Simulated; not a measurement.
# Al2B2O6, PBE: a self-consistent calculation at fixed positions

Program: an electronic-structure code (development build), plane waves with its own PAW datasets. The cell matches entry 9011184 of the Crystallography Open Database, at 0.975 times its volume per atom.

## Input

Lengths are in Å, energies in eV and positions fractional. Keys for the starting density, mixing and convergence are left out.

```yaml
crystal:
  lattice:
    - [4.426675, 0.0, 0.0]
    - [-2.213337, 3.833619, 0.0]
    - [-2.213337, 1.277873, 4.543565]
  atoms:
    - { symbol: Al, position: [0.0, 0.0, 0.0] }
    - { symbol: Al, position: [0.5, 0.5, 0.5] }
    - { symbol: B, position: [0.25, 0.75, 0.75] }
    - { symbol: B, position: [0.75, 0.25, 0.25] }
    - { symbol: O, position: [0.94098, 0.75, 0.75] }
    - { symbol: O, position: [0.25, 0.44098, 0.75] }
    - { symbol: O, position: [0.55902, 0.05902, 0.75] }
    - { symbol: O, position: [0.05902, 0.25, 0.25] }
    - { symbol: O, position: [0.75, 0.55902, 0.25] }
    - { symbol: O, position: [0.44098, 0.94098, 0.25] }
kpoints:
  mp_grid: { grid: [5, 5, 4], shift: [0.5, 0.5, 0.0] }
magnetization:
  spin_polarized: false
scf:
  occupations: { method: gaussian, width: 0.1169 }
  lower_state_search: "off"
hamiltonian:
  pseudopotentials: { kind: paw }
  xc: pbe
basis:
  ecutwfc: 420
```

## Result

- Free energy: -4803.2709 eV per cell, -480.3271 eV per atom (its zero depends on the PAW datasets)
- Energy extrapolated to zero smearing: -4803.2709 eV per cell
- Valence electrons: 48
- k-points at the start of the run: 33
- Spin: not polarised

Electrons near each atom are the smooth valence density's integral over a sphere (radii in Å: Al 1.40, B 1.15, O 0.95). The spheres may overlap, only waves up to 11 Å⁻¹ are summed, and the values aren't ionic charges.

| Atom | Electrons |
|---|---|
| Al 1 | 3.75 |
| Al 2 | 3.75 |
| B 3 | 5.47 |
| B 4 | 5.47 |
| O 5 | 6.01 |
| O 6 | 6.01 |
| O 7 | 6.01 |
| O 8 | 6.01 |
| O 9 | 6.01 |
| O 10 | 6.01 |

Long-wave Fourier components of the smooth valence density, as its integral over the cell times exp(-iG·r), in electrons:

| h k l | d, Å | Re | Im |
|---|---|---|---|
| 0 1 1 | 3.341 | -4.06 | 0.00 |
| 1 0 -1 | 3.341 | -4.06 | 0.00 |
| 1 -1 0 | 3.341 | -4.06 | 0.00 |
| 1 -1 -2 | 2.547 | 4.29 | 0.00 |
| 0 1 -1 | 2.547 | 4.29 | 0.00 |
| 1 0 1 | 2.547 | 4.29 | 0.00 |
| 0 0 2 | 2.272 | -23.1 | 0.00 |
| 1 -2 -1 | 2.213 | -9.02 | 0.00 |
| 2 -1 -1 | 2.213 | -9.02 | 0.00 |
| 1 1 0 | 2.213 | -9.02 | 0.00 |
| 1 1 1 | 1.990 | -15.6 | 0.00 |
| 1 1 -1 | 1.990 | 15.6 | 0.00 |
| 1 -2 0 | 1.990 | -15.6 | 0.00 |
| 1 -2 -2 | 1.990 | 15.6 | 0.00 |

This state isn't known to be the ground state.
